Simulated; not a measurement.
# NNi3, PBE with spin-orbit coupling: a self-consistent calculation at fixed positions

Program: an electronic-structure code (development build), plane waves with its own PAW datasets. The cell is a known structure type with other elements put in, then strained and with its atoms displaced. It was generated, and needn't be a real material.

## Input

Lengths are in Å, energies in eV and positions fractional. Keys for the starting density, mixing and convergence are left out.

```yaml
crystal:
  lattice:
    - [3.646379, 0.007544, 0.013543]
    - [0.007544, 3.637852, -0.000141]
    - [0.013543, -0.000141, 3.651126]
  atoms:
    - { symbol: "N", position: [0.009687, 0.025364, 0.99501] }
    - { symbol: Ni, position: [0.487295, 0.99025, 0.002733], spin: 2, spin_axis: [0.00371, -4.0e-05, 0.99999] }
    - { symbol: Ni, position: [0.997711, 0.502923, 0.004582], spin: 2, spin_axis: [0.00371, -4.0e-05, 0.99999] }
    - { symbol: Ni, position: [0.003552, 0.001205, 0.4902], spin: 2, spin_axis: [0.00371, -4.0e-05, 0.99999] }
kpoints:
  mp_grid: { grid: [5, 5, 5], shift: [0.5, 0.0, 0.5] }
magnetization:
  noncollinear: true
  spin_orbit: true
scf:
  occupations: { method: fermi_dirac }
hamiltonian:
  pseudopotentials: { kind: paw_fr }
  xc: pbe
basis:
  ecutwfc: 420
```

## Result

- Free energy: -17903.0379 eV per cell, -4475.7595 eV per atom (its zero depends on the PAW datasets)
- Energy extrapolated to zero smearing: -17902.9700 eV per cell
- Valence electrons: 59
- k-points at the start of the run: 125
- Spin: spinor wavefunctions, with every site's spin moment under 0.01 μB

Electrons near each atom are the smooth valence density's integral over a sphere (radii in Å: N 1.02, Ni 1.38). The spheres may overlap, only waves up to 11 Å⁻¹ are summed, and the values aren't ionic charges.

| Atom | Electrons |
|---|---|
| N 1 | 5.43 |
| Ni 2 | 18.37 |
| Ni 3 | 18.39 |
| Ni 4 | 18.33 |

Long-wave Fourier components of the smooth valence density, as its integral over the cell times exp(-iG·r), in electrons:

| h k l | d, Å | Re | Im |
|---|---|---|---|
| 0 0 1 | 3.651 | 18.4 | -1.48 |
| 1 0 0 | 3.646 | 18.4 | -1.54 |
| 0 1 0 | 3.638 | 18.3 | 0.46 |
| 1 0 1 | 2.590 | -9.63 | -1.57 |
| 1 1 0 | 2.581 | -9.60 | -2.75 |
| 0 1 -1 | 2.577 | -9.70 | 1.15 |
| 0 1 1 | 2.577 | -9.64 | 0.07 |
| 1 0 -1 | 2.571 | -9.55 | 0.10 |
| 1 -1 0 | 2.570 | -9.63 | -0.54 |
| 1 1 1 | 2.112 | -30.6 | -1.79 |
| 1 -1 1 | 2.107 | -30.6 | -0.28 |
| 1 1 -1 | 2.102 | -30.4 | -1.57 |
| 1 -1 -1 | 2.096 | -30.4 | -0.08 |
| 0 0 2 | 1.825 | 30.7 | 0.43 |

This state isn't known to be the ground state.
